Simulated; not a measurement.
# O2NaTi, a composed functional: a self-consistent calculation at fixed positions

Program: an electronic-structure code (development build), plane waves with its own PAW datasets. The cell is a known structure type with other elements put in, at an estimated volume. It was generated, and needn't be a real material.

## Input

Lengths are in Å, energies in eV and positions fractional. Keys for the starting density, mixing and convergence are left out.

```yaml
crystal:
  lattice:
    - [0.0, 2.90374551, 0.0]
    - [2.85805702, -1.45187225, 0.0]
    - [-0.57846478, 1.45187225, -5.39653932]
  atoms:
    - { symbol: O, position: [0.278, 0.761, 0.205] }
    - { symbol: O, position: [0.722, 0.239, 0.795] }
    - { symbol: Na, position: [0.5, 0.5, 0.5] }
    - { symbol: Ti, position: [0.0, 0.0, 0.0], spin: 1.0 }
kpoints:
  mp_grid: { grid: [7, 6, 4], shift: [0, 0, 0] }
magnetization:
  spin_polarized: true
scf:
  occupations: { method: cold, width: 0.104 }
hamiltonian:
  pseudopotentials: { kind: paw }
  xc:
    exchange: pbe
    correlation: pbe
    exx: { coeff: 0.272, omega: 0.329 }
basis:
  ecutwfc: 420
```

## Result

- Free energy: -5124.8739 eV per cell, -1281.2185 eV per atom (its zero depends on the PAW datasets)
- Energy extrapolated to zero smearing: -5124.8739 eV per cell
- Valence electrons: 33
- k-points at the start of the run: 86
- Spin: collinear
- Total spin moment of the cell: about 1.0 μB

Electrons near each atom are the smooth valence density's integral over a sphere (radii in Å: O 0.95, Na 1.40, Ti 1.40). The spheres may overlap, only waves up to 11 Å⁻¹ are summed, and the values aren't ionic charges. The spin moments are the program's own, from other spheres that don't overlap.

| Atom | Electrons | Spin moment, μB |
|---|---|---|
| O 1 | 5.78 | 0.01 |
| O 2 | 5.78 | 0.01 |
| Na 3 | 8.49 | 0.00 |
| Ti 4 | 11.48 | 0.69 |

Long-wave Fourier components of the smooth valence density, as its integral over the cell times exp(-iG·r), in electrons:

| h k l | d, Å | Re | Im |
|---|---|---|---|
| 0 0 1 | 5.396 | 5.05 | 0.00 |
| 0 1 0 | 2.842 | 1.01 | 0.00 |
| 0 0 2 | 2.698 | 5.76 | 0.00 |
| 0 1 -1 | 2.633 | 4.96 | 0.00 |
| 1 0 0 | 2.543 | -1.28 | 0.00 |
| 1 -1 1 | 2.543 | -1.28 | 0.00 |
| 1 -1 0 | 2.487 | 4.52 | 0.00 |
| 1 0 1 | 2.487 | 4.52 | 0.00 |
| 0 1 1 | 2.411 | 19.5 | 0.00 |
| 1 -1 2 | 2.150 | 17.0 | 0.00 |
| 1 0 -1 | 2.150 | 17.0 | 0.00 |
| 0 1 -2 | 2.070 | -4.32 | 0.00 |
| 1 0 2 | 2.053 | -2.82 | 0.00 |
| 1 -1 -1 | 2.053 | -2.82 | 0.00 |

This state isn't known to be the ground state.
